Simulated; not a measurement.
# K2OsBr6, a composed functional: a self-consistent calculation at fixed positions

Program: an electronic-structure code (development build), plane waves with its own PAW datasets. The cell is a known structure type with other elements put in, at an estimated volume. It was generated, and needn't be a real material.

## Input

Lengths are in Å, energies in eV and positions fractional. Keys for the starting density, mixing and convergence are left out.

```yaml
crystal:
  lattice:
    - [0.0, 5.03911, 5.03911]
    - [5.03911, 0.0, 5.03911]
    - [5.03911, 5.03911, 0.0]
  atoms:
    - { symbol: K, position: [0.25, 0.25, 0.25] }
    - { symbol: K, position: [0.75, 0.75, 0.75] }
    - { symbol: Os, position: [0.0, 0.0, 0.0] }
    - { symbol: Br, position: [0.757, 0.243, 0.243] }
    - { symbol: Br, position: [0.243, 0.757, 0.243] }
    - { symbol: Br, position: [0.243, 0.757, 0.757] }
    - { symbol: Br, position: [0.757, 0.243, 0.757] }
    - { symbol: Br, position: [0.243, 0.243, 0.757] }
    - { symbol: Br, position: [0.757, 0.757, 0.243] }
kpoints:
  mp_grid: { grid: [3, 3, 3], shift: [0.0, 0.0, 0.0] }
magnetization:
  spin_polarized: false
scf:
  occupations: { method: fermi_dirac }
  lower_state_search: "off"
hamiltonian:
  pseudopotentials: { kind: paw }
  xc: { exchange: b88, correlation: lda }
basis:
  ecutwfc: 420
```

## Result

- Free energy: -31652.6009 eV per cell, -3516.9557 eV per atom (its zero depends on the PAW datasets)
- Energy extrapolated to zero smearing: -31652.4798 eV per cell
- Valence electrons: 76
- k-points at the start of the run: 4
- Spin: not polarised

Electrons near each atom are the smooth valence density's integral over a sphere (radii in Å: K 1.40, Os 1.40, Br 1.40). The spheres may overlap, only waves up to 11 Å⁻¹ are summed, and the values aren't ionic charges.

| Atom | Electrons |
|---|---|
| K 1 | 7.81 |
| K 2 | 7.81 |
| Os 3 | 14.91 |
| Br 4 | 6.19 |
| Br 5 | 6.19 |
| Br 6 | 6.19 |
| Br 7 | 6.19 |
| Br 8 | 6.19 |
| Br 9 | 6.19 |

Long-wave Fourier components of the smooth valence density, as its integral over the cell times exp(-iG·r), in electrons:

| h k l | d, Å | Re | Im |
|---|---|---|---|
| 0 0 1 | 5.819 | 14.9 | 0.00 |
| 0 1 0 | 5.819 | 14.9 | 0.00 |
| 1 0 0 | 5.819 | 14.9 | 0.00 |
| 1 1 1 | 5.819 | 14.9 | 0.00 |
| 0 1 1 | 5.039 | 9.16 | 0.00 |
| 1 0 1 | 5.039 | 9.16 | 0.00 |
| 1 1 0 | 5.039 | 9.16 | 0.00 |
| 0 1 -1 | 3.563 | 14.4 | 0.00 |
| 1 0 -1 | 3.563 | 14.4 | 0.00 |
| 1 1 2 | 3.563 | 14.4 | 0.00 |
| 1 -1 0 | 3.563 | 14.4 | 0.00 |
| 1 2 1 | 3.563 | 14.4 | 0.00 |
| 2 1 1 | 3.563 | 14.4 | 0.00 |
| 0 1 2 | 3.039 | 8.94 | 0.00 |

This state isn't known to be the ground state.
